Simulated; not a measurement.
# Ag2Cd2, r2SCAN with spin-orbit coupling: a self-consistent calculation at fixed positions

Program: an electronic-structure code (development build), plane waves with its own PAW datasets. The cell is strained, with displaced atoms. It was generated, and needn't be a real material.

## Input

Lengths are in Å, energies in eV and positions fractional. Keys for the starting density, mixing and convergence are left out.

```yaml
crystal:
  lattice:
    - [3.350062, 0.001191, -3.343191]
    - [-0.004289, 3.349043, -0.00548]
    - [3.367462, -0.00977, 3.360592]
  atoms:
    - { symbol: Ag, position: [0.98912, 0.866999, 0.992837] }
    - { symbol: Ag, position: [0.534477, 0.029924, 0.533562] }
    - { symbol: Cd, position: [0.938216, 0.538493, 0.454223] }
    - { symbol: Cd, position: [0.44926, 0.507573, 0.995468] }
kpoints:
  mp_grid: { grid: [4, 5, 4], shift: [0.5, 0.0, 0.0] }
magnetization:
  noncollinear: true
  spin_orbit: true
scf:
  occupations: { method: fermi_dirac }
hamiltonian:
  pseudopotentials: { kind: paw_fr }
  xc: r2scan
basis:
  ecutwfc: 500
```

## Result

- Free energy: -31711.8546 eV per cell, -7927.9636 eV per atom (its zero depends on the PAW datasets)
- Energy extrapolated to zero smearing: -31711.8334 eV per cell
- Valence electrons: 78
- k-points at the start of the run: 40
- Spin: spinor wavefunctions, with every site's spin moment under 0.01 μB

Electrons near each atom are the smooth valence density's integral over a sphere (radii in Å: Ag 1.40, Cd 1.40). The spheres may overlap, only waves up to 11 Å⁻¹ are summed, and the values aren't ionic charges.

| Atom | Electrons |
|---|---|
| Ag 1 | 18.24 |
| Ag 2 | 18.18 |
| Cd 3 | 18.95 |
| Cd 4 | 18.86 |

Long-wave Fourier components of the smooth valence density, as its integral over the cell times exp(-iG·r), in electrons:

| h k l | d, Å | Re | Im |
|---|---|---|---|
| 0 0 1 | 4.757 | 1.03 | -0.23 |
| 1 0 0 | 4.733 | -0.06 | 5.61 |
| 1 0 1 | 3.359 | 1.11 | -18.1 |
| 1 0 -1 | 3.352 | -0.93 | -5.36 |
| 0 1 0 | 3.349 | -5.92 | 11.7 |
| 0 1 -1 | 2.744 | -5.23 | 2.72 |
| 1 1 0 | 2.735 | -3.86 | 15.4 |
| 0 1 1 | 2.733 | -3.37 | 14.4 |
| 1 -1 0 | 2.733 | -1.73 | -10.7 |
| 0 0 2 | 2.379 | 40.1 | 3.40 |
| 1 -1 1 | 2.375 | 34.6 | 3.88 |
| 1 1 -1 | 2.373 | 38.5 | 6.89 |
| 1 1 1 | 2.369 | 34.9 | 10.3 |
| 2 0 0 | 2.366 | 36.2 | 11.4 |

This state isn't known to be the ground state.
